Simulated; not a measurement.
# NaBr6YCs2, r2SCAN: a self-consistent calculation at fixed positions

Program: an electronic-structure code (development build), plane waves with its own PAW datasets. The cell is a slab in vacuum. It was generated, and needn't be a real material.

## Input

Lengths are in Å, energies in eV and positions fractional. Keys for the starting density, mixing and convergence are left out.

```yaml
crystal:
  lattice:
    - [7.76984, 0.0, 0.0]
    - [-0.376749, -11.384808, 0.0]
    - [0.0, 0.0, 19.37097686]
  atoms:
    - { symbol: Na, position: [0.344465, 0.895849, 0.54820313] }
    - { symbol: Br, position: [0.075539, 0.896982, 0.45789442] }
    - { symbol: Br, position: [0.392294, 0.647555, 0.52549572] }
    - { symbol: Br, position: [0.147858, 0.35261, 0.43880079] }
    - { symbol: Br, position: [0.395046, 0.129536, 0.54113478] }
    - { symbol: Br, position: [0.665939, 0.386405, 0.45539922] }
    - { symbol: Br, position: [0.660827, 0.891629, 0.45540984] }
    - { symbol: "Y", position: [0.400103, 0.378822, 0.55393979] }
    - { symbol: Cs, position: [0.860573, 0.646323, 0.52800562] }
    - { symbol: Cs, position: [0.881771, 0.1195, 0.56119921] }
kpoints:
  mp_grid: { grid: [3, 2, 1], shift: [0.0, 0.5, 0.0] }
magnetization:
  spin_polarized: false
scf:
  occupations: { method: fermi_dirac }
  lower_state_search: "off"
hamiltonian:
  pseudopotentials: { kind: paw }
  xc: r2scan
efield:
  axis: 3
  dipole_correction: true
basis:
  ecutwfc: 500
```

## Result

- Free energy: -33490.9698 eV per cell, -3349.0970 eV per atom (its zero depends on the PAW datasets)
- Energy extrapolated to zero smearing: -33490.9016 eV per cell
- Valence electrons: 80
- k-points at the start of the run: 3
- Spin: not polarised

Electrons near each atom are the smooth valence density's integral over a sphere (radii in Å: Na 1.40, Br 1.40, Y 1.40, Cs 1.40). The spheres may overlap, only waves up to 11 Å⁻¹ are summed, and the values aren't ionic charges.

| Atom | Electrons |
|---|---|
| Na 1 | 8.27 |
| Br 2 | 6.05 |
| Br 3 | 6.05 |
| Br 4 | 6.00 |
| Br 5 | 6.09 |
| Br 6 | 6.04 |
| Br 7 | 6.03 |
| Y 8 | 8.61 |
| Cs 9 | 6.68 |
| Cs 10 | 6.66 |

Long-wave Fourier components of the smooth valence density, as its integral over the cell times exp(-iG·r), in electrons:

| h k l | d, Å | Re | Im |
|---|---|---|---|
| 0 0 1 | 19.371 | -75.0 | 5.12 |
| 0 1 0 | 11.385 | 2.79 | -1.58 |
| 0 1 1 | 9.815 | -1.55 | 2.19 |
| 0 1 -1 | 9.815 | -3.58 | -0.78 |
| 0 0 2 | 9.685 | 61.2 | -9.25 |
| 1 0 0 | 7.766 | -9.21 | -6.81 |
| 0 1 2 | 7.377 | 0.34 | -1.11 |
| 0 1 -2 | 7.377 | 3.42 | 4.09 |
| 1 0 1 | 7.208 | 11.8 | 2.24 |
| 1 0 -1 | 7.208 | 5.97 | 10.5 |
| 1 -1 0 | 6.516 | 6.13 | -3.07 |
| 0 0 3 | 6.457 | -42.5 | 11.9 |
| 1 1 0 | 6.319 | 1.85 | 1.21 |
| 1 -1 1 | 6.176 | -4.42 | 2.98 |

This state isn't known to be the ground state.
